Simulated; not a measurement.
# Th4Se8, PBE: a self-consistent calculation at fixed positions

Program: an electronic-structure code (development build), plane waves with its own PAW datasets. The cell is a known structure type with other elements put in, at an estimated volume. It was generated, and needn't be a real material.

## Input

Lengths are in Å, energies in eV and positions fractional. Keys for the starting density, mixing and convergence are left out.

```yaml
crystal:
  lattice:
    - [7.666872, 0.0, 0.0]
    - [0.0, 4.508125, 0.0]
    - [0.0, 0.0, 9.089046]
  atoms:
    - { symbol: Th, position: [0.24745, 0.25, 0.11982] }
    - { symbol: Th, position: [0.25255, 0.75, 0.61982] }
    - { symbol: Th, position: [0.74745, 0.25, 0.38018] }
    - { symbol: Th, position: [0.75255, 0.75, 0.88018] }
    - { symbol: Se, position: [0.8597, 0.25, 0.0698] }
    - { symbol: Se, position: [0.6403, 0.75, 0.5698] }
    - { symbol: Se, position: [0.3597, 0.25, 0.4302] }
    - { symbol: Se, position: [0.1403, 0.75, 0.9302] }
    - { symbol: Se, position: [0.9703, 0.25, 0.6662] }
    - { symbol: Se, position: [0.5297, 0.75, 0.1662] }
    - { symbol: Se, position: [0.4703, 0.25, 0.8338] }
    - { symbol: Se, position: [0.0297, 0.75, 0.3338] }
kpoints:
  mp_grid: { grid: [3, 4, 2], shift: [0.0, 0.5, 0.5] }
magnetization:
  spin_polarized: false
scf:
  occupations: { method: fermi_dirac, width: 0.0622 }
  lower_state_search: "off"
hamiltonian:
  pseudopotentials: { kind: paw }
  xc: pbe
basis:
  ecutwfc: 420
```

## Result

- Free energy: -96708.0913 eV per cell, -8059.0076 eV per atom (its zero depends on the PAW datasets)
- Energy extrapolated to zero smearing: -96708.0913 eV per cell
- Valence electrons: 176
- k-points at the start of the run: 4
- Spin: not polarised

Electrons near each atom are the smooth valence density's integral over a sphere (radii in Å: Th 1.40, Se 1.40). The spheres may overlap, only waves up to 11 Å⁻¹ are summed, and the values aren't ionic charges.

| Atom | Electrons |
|---|---|
| Th 1 | 8.46 |
| Th 2 | 8.46 |
| Th 3 | 8.46 |
| Th 4 | 8.46 |
| Se 5 | 15.20 |
| Se 6 | 15.20 |
| Se 7 | 15.20 |
| Se 8 | 15.20 |
| Se 9 | 15.04 |
| Se 10 | 15.04 |
| Se 11 | 15.04 |
| Se 12 | 15.04 |

Long-wave Fourier components of the smooth valence density, as its integral over the cell times exp(-iG·r), in electrons:

| h k l | d, Å | Re | Im |
|---|---|---|---|
| 1 0 1 | 5.860 | 5.10 | 0.00 |
| 1 0 -1 | 5.860 | 5.10 | 0.00 |
| 0 0 2 | 4.545 | 9.71 | 0.00 |
| 0 1 1 | 4.039 | 6.01 | 0.00 |
| 0 1 -1 | 4.039 | -6.01 | 0.00 |
| 1 0 2 | 3.909 | 15.0 | 0.00 |
| 1 0 -2 | 3.909 | -15.0 | 0.00 |
| 2 0 0 | 3.833 | 14.4 | 0.00 |
| 1 1 1 | 3.573 | 14.3 | 0.00 |
| 1 1 -1 | 3.573 | 14.3 | 0.00 |
| 1 -1 1 | 3.573 | -14.3 | 0.00 |
| 1 -1 -1 | 3.573 | -14.3 | 0.00 |
| 2 0 1 | 3.532 | 4.56 | 0.00 |
| 2 0 -1 | 3.532 | -4.56 | 0.00 |

This state isn't known to be the ground state.
